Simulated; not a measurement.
# HgCe, r2SCAN +U: a self-consistent calculation at fixed positions

Program: an electronic-structure code (development build), plane waves with its own PAW datasets. The cell is a known structure type with other elements put in, at an estimated volume. It was generated, and needn't be a real material.

## Input

Lengths are in Å, energies in eV and positions fractional. Keys for the starting density, mixing and convergence are left out.

```yaml
crystal:
  lattice:
    - [3.826142, 0.0, 0.0]
    - [0.0, 3.826142, 0.0]
    - [0.0, 0.0, 3.826142]
  atoms:
    - { symbol: Hg, position: [0.0, 0.0, 0.0] }
    - { symbol: Ce, position: [0.5, 0.5, 0.5] }
kpoints:
  mp_grid: { grid: [5, 5, 5], shift: [0.0, 0.0, 0.0] }
magnetization:
  spin_polarized: false
scf:
  occupations: { method: fermi_dirac }
hamiltonian:
  pseudopotentials: { kind: paw }
  xc: r2scan
  hubbard:
    projectors: all-electron-ortho-atomic
    sites: [{ species: Ce, l: f, u: 7.8, j: 0.8 }]
basis:
  ecutwfc: 500
```

## Result

- Free energy: -20415.7846 eV per cell, -10207.8923 eV per atom (its zero depends on the PAW datasets)
- Energy extrapolated to zero smearing: -20415.6944 eV per cell
- Valence electrons: 32
- k-points at the start of the run: 10
- Spin: not polarised

Electrons near each atom are the smooth valence density's integral over a sphere (radii in Å: Hg 1.40, Ce 1.40). The spheres may overlap, only waves up to 11 Å⁻¹ are summed, and the values aren't ionic charges.

| Atom | Electrons |
|---|---|
| Hg 1 | 18.69 |
| Ce 2 | 9.23 |

Eigenvalues of the Hubbard occupation matrices (for one spin):

- Ce 2 4f: 0.00 0.00 0.00 0.00 0.00 0.00 0.42

Long-wave Fourier components of the smooth valence density, as its integral over the cell times exp(-iG·r), in electrons:

| h k l | d, Å | Re | Im |
|---|---|---|---|
| 0 0 1 | 3.826 | 8.55 | 0.00 |
| 0 1 0 | 3.826 | 8.55 | 0.00 |
| 1 0 0 | 3.826 | 8.55 | 0.00 |
| 0 1 1 | 2.705 | 15.0 | 0.00 |
| 0 1 -1 | 2.705 | 15.0 | 0.00 |
| 1 0 1 | 2.705 | 15.0 | 0.00 |
| 1 0 -1 | 2.705 | 15.0 | 0.00 |
| 1 1 0 | 2.705 | 15.0 | 0.00 |
| 1 -1 0 | 2.705 | 15.0 | 0.00 |
| 1 1 1 | 2.209 | 6.65 | 0.00 |
| 1 1 -1 | 2.209 | 6.65 | 0.00 |
| 1 -1 1 | 2.209 | 6.65 | 0.00 |
| 1 -1 -1 | 2.209 | 6.65 | 0.00 |
| 0 0 2 | 1.913 | 8.32 | 0.00 |

This state isn't known to be the ground state.
